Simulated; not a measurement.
# Fe2O4, r2SCAN +U: a self-consistent calculation at fixed positions

Program: an electronic-structure code (development build), plane waves with its own PAW datasets. The cell is a known structure type with other elements put in, at an estimated volume. It was generated, and needn't be a real material.

## Input

Lengths are in Å, energies in eV and positions fractional. Keys for the starting density, mixing and convergence are left out.

```yaml
crystal:
  lattice:
    - [4.53728817, 0.0, 0.0]
    - [0.0, 4.53728817, 0.0]
    - [0.0, 0.0, 2.98259398]
  atoms:
    - { symbol: Fe, position: [0.0, 0.0, 0.0], spin: 4.0 }
    - { symbol: Fe, position: [0.5, 0.5, 0.5], spin: 4.0 }
    - { symbol: O, position: [0.304, 0.304, 0.0] }
    - { symbol: O, position: [0.696, 0.696, 0.0] }
    - { symbol: O, position: [0.804, 0.196, 0.5] }
    - { symbol: O, position: [0.196, 0.804, 0.5] }
kpoints:
  mp_grid: { grid: [4, 4, 6], shift: [0.0, 0.0, 0.5] }
magnetization:
  spin_polarized: true
scf:
  occupations: { method: fermi_dirac }
hamiltonian:
  pseudopotentials: { kind: paw }
  xc: r2scan
  hubbard:
    sites: [{ species: Fe, l: d, u_eff: 5.73 }]
    projectors: all-electron-ortho-atomic
basis:
  ecutwfc: 500
```

## Result

- Free energy: -11238.1995 eV per cell, -1873.0332 eV per atom (its zero depends on the PAW datasets)
- Energy extrapolated to zero smearing: -11238.1699 eV per cell
- Valence electrons: 56
- k-points at the start of the run: 18
- Spin: collinear
- Total spin moment of the cell: about 8.1 μB

Electrons near each atom are the smooth valence density's integral over a sphere (radii in Å: Fe 1.40, O 0.95). The spheres may overlap, only waves up to 11 Å⁻¹ are summed, and the values aren't ionic charges. The spin moments are the program's own, from other spheres that don't overlap.

| Atom | Electrons | Spin moment, μB |
|---|---|---|
| Fe 1 | 16.12 | 3.85 |
| Fe 2 | 16.12 | 3.85 |
| O 3 | 5.70 | -0.08 |
| O 4 | 5.70 | -0.08 |
| O 5 | 5.70 | -0.08 |
| O 6 | 5.70 | -0.08 |

Long-wave Fourier components of the smooth valence density, as its integral over the cell times exp(-iG·r), in electrons:

| h k l | d, Å | Re | Im |
|---|---|---|---|
| 1 1 0 | 3.208 | 24.8 | 0.00 |
| 1 -1 0 | 3.208 | 24.8 | 0.00 |
| 0 1 1 | 2.492 | 14.5 | 0.00 |
| 0 1 -1 | 2.492 | 14.5 | 0.00 |
| 1 0 1 | 2.492 | 14.5 | 0.00 |
| 1 0 -1 | 2.492 | 14.5 | 0.00 |
| 0 2 0 | 2.269 | 7.57 | 0.00 |
| 2 0 0 | 2.269 | 7.57 | 0.00 |
| 1 1 1 | 2.184 | -12.1 | 0.00 |
| 1 1 -1 | 2.184 | -12.1 | 0.00 |
| 1 -1 1 | 2.184 | 12.1 | 0.00 |
| 1 -1 -1 | 2.184 | 12.1 | 0.00 |
| 1 2 0 | 2.029 | 7.33 | 0.00 |
| 1 -2 0 | 2.029 | -7.33 | 0.00 |

This state isn't known to be the ground state.
